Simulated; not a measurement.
# Ba2YO6Re, r2SCAN0: a self-consistent calculation at fixed positions

Program: an electronic-structure code (development build), plane waves with its own PAW datasets. The cell is strained, with displaced atoms. It was generated, and needn't be a real material.

## Input

Lengths are in Å, energies in eV and positions fractional. Keys for the starting density, mixing and convergence are left out.

```yaml
crystal:
  lattice:
    - [-0.023818, 4.110753, 4.097822]
    - [4.217983, -0.088626, 4.162631]
    - [4.183517, 4.141096, -0.054161]
  atoms:
    - { symbol: Ba, position: [0.247396, 0.25186, 0.245987] }
    - { symbol: Ba, position: [0.741765, 0.747003, 0.758206] }
    - { symbol: "Y", position: [0.498729, 0.493649, 0.505638] }
    - { symbol: O, position: [0.751182, 0.245664, 0.253334] }
    - { symbol: O, position: [0.253318, 0.750496, 0.259778] }
    - { symbol: O, position: [0.253438, 0.749155, 0.75205] }
    - { symbol: O, position: [0.750731, 0.24584, 0.755443] }
    - { symbol: O, position: [0.253962, 0.240807, 0.76561] }
    - { symbol: O, position: [0.751593, 0.746258, 0.254744] }
    - { symbol: Re, position: [0.003347, 0.994755, 0.989124] }
kpoints:
  mp_grid: { grid: [2, 2, 2], shift: [0, 0, 0] }
magnetization:
  spin_polarized: false
scf:
  occupations: { method: fermi_dirac }
hamiltonian:
  pseudopotentials: { kind: paw }
  xc: r2scan0
basis:
  ecutwfc: 500
```

## Result

The hybrid ran on the mesh above. Its free energy and density were then corrected to a 4×4×4 mesh, by adding the change that an r2SCAN run showed between the two meshes.

- Free energy: -30084.4600 eV per cell, -3008.4460 eV per atom (its zero depends on the PAW datasets)
- Valence electrons: 82
- k-points at the start of the run: 8
- Spin: not polarised

Electrons near each atom are the smooth valence density's integral over a sphere (radii in Å: Ba 1.40, Y 1.40, O 0.95, Re 1.40). The spheres may overlap, only waves up to 11 Å⁻¹ are summed, and the values aren't ionic charges.

| Atom | Electrons |
|---|---|
| Ba 1 | 7.34 |
| Ba 2 | 7.34 |
| Y 3 | 9.65 |
| O 4 | 5.73 |
| O 5 | 5.74 |
| O 6 | 5.76 |
| O 7 | 5.76 |
| O 8 | 5.76 |
| O 9 | 5.74 |
| Re 10 | 13.51 |

Long-wave Fourier components of the smooth valence density, as its integral over the cell times exp(-iG·r), in electrons:

| h k l | d, Å | Re | Im |
|---|---|---|---|
| 0 1 0 | 4.899 | 3.75 | 0.08 |
| 0 0 1 | 4.846 | 4.09 | 0.94 |
| 1 0 0 | 4.798 | 2.96 | -0.29 |
| 1 1 1 | 4.762 | 2.74 | 0.73 |
| 0 1 1 | 4.212 | 17.2 | 0.57 |
| 1 0 1 | 4.169 | 17.3 | -0.48 |
| 1 1 0 | 4.156 | 17.3 | -0.17 |
| 0 1 -1 | 2.986 | 11.1 | -0.97 |
| 1 -1 0 | 2.984 | 10.9 | -0.43 |
| 1 2 1 | 2.962 | 10.5 | 1.00 |
| 1 0 -1 | 2.955 | 10.7 | -0.29 |
| 1 1 2 | 2.943 | 10.3 | 1.34 |
| 2 1 1 | 2.902 | 10.1 | 1.76 |
| 0 2 1 | 2.553 | 2.35 | 0.71 |

This state isn't known to be the ground state.
